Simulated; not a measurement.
# O8Ti2Hg2, revPBE: a self-consistent calculation at fixed positions

Program: an electronic-structure code (development build), plane waves with its own PAW datasets. The cell is a known structure type with other elements put in, at an estimated volume. It was generated, and needn't be a real material.

## Input

Lengths are in Å, energies in eV and positions fractional. Keys for the starting density, mixing and convergence are left out.

```yaml
crystal:
  lattice:
    - [0.0, 6.05400426, 0.0]
    - [5.64007253, -3.02700163, 0.0]
    - [1.95289861, 0.0, -4.76876555]
  atoms:
    - { symbol: O, position: [0.1888, 0.1964, 0.968] }
    - { symbol: O, position: [0.9924, 0.8036, 0.532] }
    - { symbol: O, position: [0.8112, 0.8036, 0.032] }
    - { symbol: O, position: [0.0076, 0.1964, 0.468] }
    - { symbol: O, position: [0.4782, 0.2282, 0.5312] }
    - { symbol: O, position: [0.25, 0.7718, 0.9688] }
    - { symbol: O, position: [0.5218, 0.7718, 0.4688] }
    - { symbol: O, position: [0.75, 0.2282, 0.0312] }
    - { symbol: Ti, position: [0.18801, 0.0, 0.75] }
    - { symbol: Ti, position: [0.81199, 0.0, 0.25] }
    - { symbol: Hg, position: [0.5, 0.5, 0.0] }
    - { symbol: Hg, position: [0.0, 0.5, 0.5] }
kpoints:
  mp_grid: { grid: [4, 4, 4], shift: [0.0, 0.5, 0.0] }
magnetization:
  spin_polarized: false
scf:
  occupations: { method: fermi_dirac }
  lower_state_search: "off"
hamiltonian:
  pseudopotentials: { kind: paw }
  xc: revpbe
basis:
  ecutwfc: 420
```

## Result

- Free energy: -37196.9975 eV per cell, -3099.7498 eV per atom (its zero depends on the PAW datasets)
- Energy extrapolated to zero smearing: -37196.7979 eV per cell
- Valence electrons: 112
- k-points at the start of the run: 22
- Spin: not polarised

Electrons near each atom are the smooth valence density's integral over a sphere (radii in Å: O 0.95, Ti 1.40, Hg 1.40). The spheres may overlap, only waves up to 11 Å⁻¹ are summed, and the values aren't ionic charges.

| Atom | Electrons |
|---|---|
| O 1 | 5.64 |
| O 2 | 5.64 |
| O 3 | 5.64 |
| O 4 | 5.64 |
| O 5 | 5.57 |
| O 6 | 5.57 |
| O 7 | 5.57 |
| O 8 | 5.57 |
| Ti 9 | 12.70 |
| Ti 10 | 12.70 |
| Hg 11 | 18.55 |
| Hg 12 | 18.55 |

Long-wave Fourier components of the smooth valence density, as its integral over the cell times exp(-iG·r), in electrons:

| h k l | d, Å | Re | Im |
|---|---|---|---|
| 1 -1 0 | 5.237 | 11.5 | 0.00 |
| 1 0 0 | 5.237 | 11.5 | 0.00 |
| 0 1 0 | 5.219 | -3.65 | 0.00 |
| 1 -1 -1 | 3.916 | 6.01 | 0.00 |
| 1 0 1 | 3.916 | -6.01 | 0.00 |
| 1 0 -1 | 3.233 | -40.6 | 0.00 |
| 1 -1 1 | 3.233 | 40.6 | 0.00 |
| 1 1 1 | 3.041 | 38.6 | 0.00 |
| 1 -2 -1 | 3.041 | -38.6 | 0.00 |
| 2 -1 0 | 3.027 | -30.4 | 0.00 |
| 1 1 0 | 3.017 | 7.72 | 0.00 |
| 1 -2 0 | 3.017 | 7.72 | 0.00 |
| 2 -2 0 | 2.619 | 14.6 | 0.00 |
| 2 0 0 | 2.619 | 14.6 | 0.00 |

This state isn't known to be the ground state.
